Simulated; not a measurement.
# Cl4Os, r2SCAN: a self-consistent calculation at fixed positions

Program: an electronic-structure code (development build), plane waves with its own PAW datasets. The cell is strained, with displaced atoms. It was generated, and needn't be a real material.

## Input

Lengths are in Å, energies in eV and positions fractional. Keys for the starting density, mixing and convergence are left out.

```yaml
crystal:
  lattice:
    - [4.039183, 4.235612, -0.01684]
    - [3.998691, -4.197051, 0.005022]
    - [0.005306, 0.009348, -3.605274]
  atoms:
    - { symbol: Cl, position: [0.181128, 0.819797, 0.479448] }
    - { symbol: Cl, position: [0.798379, 0.202018, 0.534252] }
    - { symbol: Os, position: [0.997655, 0.009094, 0.994807] }
    - { symbol: Cl, position: [0.287566, 0.293918, 0.047374] }
    - { symbol: Cl, position: [0.730121, 0.707928, 0.033759] }
kpoints:
  mp_grid: { grid: [3, 3, 5], shift: [0.5, 0.0, 0.5] }
magnetization:
  spin_polarized: true
  magnetic_field: -125.69
scf:
  occupations: { method: gaussian, width: 0.04 }
hamiltonian:
  pseudopotentials: { kind: paw }
  xc: r2scan
basis:
  ecutwfc: 500
```

## Result

- Free energy: -15734.6003 eV per cell, -3146.9201 eV per atom (its zero depends on the PAW datasets)
- Energy extrapolated to zero smearing: -15734.6003 eV per cell
- Valence electrons: 44
- k-points at the start of the run: 23
- Spin: collinear
- Total spin moment of the cell: about -2.0 μB

Electrons near each atom are the smooth valence density's integral over a sphere (radii in Å: Cl 1.28, Os 1.40). The spheres may overlap, only waves up to 11 Å⁻¹ are summed, and the values aren't ionic charges. The spin moments are the program's own, from other spheres that don't overlap.

| Atom | Electrons | Spin moment, μB |
|---|---|---|
| Cl 1 | 6.27 | -0.02 |
| Cl 2 | 6.23 | -0.03 |
| Os 3 | 14.73 | -1.10 |
| Cl 4 | 6.21 | -0.18 |
| Cl 5 | 6.22 | -0.18 |

Long-wave Fourier components of the smooth valence density, as its integral over the cell times exp(-iG·r), in electrons:

| h k l | d, Å | Re | Im |
|---|---|---|---|
| 1 0 0 | 5.846 | 15.4 | 0.58 |
| 0 1 0 | 5.790 | 14.4 | -1.03 |
| 1 -1 0 | 4.216 | 14.2 | -0.59 |
| 1 1 0 | 4.019 | 11.9 | 0.02 |
| 0 0 1 | 3.605 | 10.2 | -1.42 |
| 1 0 1 | 3.076 | 3.98 | 0.81 |
| 0 1 -1 | 3.062 | 3.89 | -1.09 |
| 1 0 -1 | 3.061 | 6.83 | -0.49 |
| 0 1 1 | 3.058 | 5.66 | 0.47 |
| 2 0 0 | 2.923 | -2.30 | 0.34 |
| 0 2 0 | 2.895 | -1.80 | -0.26 |
| 1 -1 1 | 2.747 | 17.5 | -0.62 |
| 1 -1 -1 | 2.733 | 18.8 | 2.39 |
| 1 1 1 | 2.688 | -2.67 | 1.83 |

This state isn't known to be the ground state.
